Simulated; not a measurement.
# Ba2Cd2Sb2F2, a composed functional: a self-consistent calculation at fixed positions

Program: an electronic-structure code (development build), plane waves with its own PAW datasets. The cell is a known structure type with other elements put in, at an estimated volume, with no exact symmetry. It was generated, and needn't be a real material.

## Input

Lengths are in Å, energies in eV and positions fractional. Keys for the starting density, mixing and convergence are left out.

```yaml
crystal:
  lattice:
    - [4.66432898, 0.05318833, 0.03189671]
    - [0.05318833, 4.64467098, -0.02684591]
    - [0.06784518, -0.05710205, 10.01668903]
  atoms:
    - { symbol: Ba, position: [0.269961, 0.257065, 0.374034] }
    - { symbol: Ba, position: [0.756517, 0.762631, 0.620875] }
    - { symbol: Cd, position: [0.283114, 0.760693, 0.99421] }
    - { symbol: Cd, position: [0.76134, 0.243777, 0.995199] }
    - { symbol: Sb, position: [0.191782, 0.231427, 0.826411] }
    - { symbol: Sb, position: [0.782748, 0.731195, 0.171055] }
    - { symbol: F, position: [0.233842, 0.709212, 0.514295] }
    - { symbol: F, position: [0.759873, 0.191624, 0.494303] }
kpoints:
  mp_grid: { grid: [4, 4, 2], shift: [0.0, 0.0, 0.0] }
magnetization:
  spin_polarized: false
scf:
  occupations: { method: cold, width: 0.1203 }
  lower_state_search: "off"
hamiltonian:
  pseudopotentials: { kind: paw }
  xc: { exchange: { rpw86: 0.79, slater: 0.21 }, correlation: pbe }
basis:
  ecutwfc: 420
```

## Result

- Free energy: -42979.6622 eV per cell, -5372.4578 eV per atom (its zero depends on the PAW datasets)
- Energy extrapolated to zero smearing: -42979.6622 eV per cell
- Valence electrons: 104
- k-points at the start of the run: 20
- Spin: not polarised

Electrons near each atom are the smooth valence density's integral over a sphere (radii in Å: Ba 1.40, Cd 1.40, Sb 1.40, F 0.96). The spheres may overlap, only waves up to 11 Å⁻¹ are summed, and the values aren't ionic charges.

| Atom | Electrons |
|---|---|
| Ba 1 | 7.33 |
| Ba 2 | 7.37 |
| Cd 3 | 18.74 |
| Cd 4 | 18.80 |
| Sb 5 | 13.23 |
| Sb 6 | 13.17 |
| F 7 | 6.70 |
| F 8 | 6.71 |

Long-wave Fourier components of the smooth valence density, as its integral over the cell times exp(-iG·r), in electrons:

| h k l | d, Å | Re | Im |
|---|---|---|---|
| 0 0 1 | 10.015 | 25.3 | 1.56 |
| 0 0 2 | 5.008 | 33.3 | 1.33 |
| 1 0 0 | 4.663 | 4.95 | 0.93 |
| 0 1 0 | 4.644 | 2.64 | 0.21 |
| 1 0 1 | 4.250 | 12.5 | 2.67 |
| 0 1 -1 | 4.232 | -10.5 | -2.86 |
| 1 0 -1 | 4.205 | -12.3 | -1.67 |
| 0 1 1 | 4.194 | 12.2 | 2.45 |
| 1 0 2 | 3.436 | 18.7 | 0.90 |
| 0 1 -2 | 3.425 | -23.7 | -1.30 |
| 1 0 -2 | 3.389 | -26.6 | 0.39 |
| 0 1 2 | 3.385 | 27.8 | 2.51 |
| 0 0 3 | 3.338 | 3.62 | 3.62 |
| 1 1 0 | 3.329 | 12.9 | -3.08 |

This state isn't known to be the ground state.
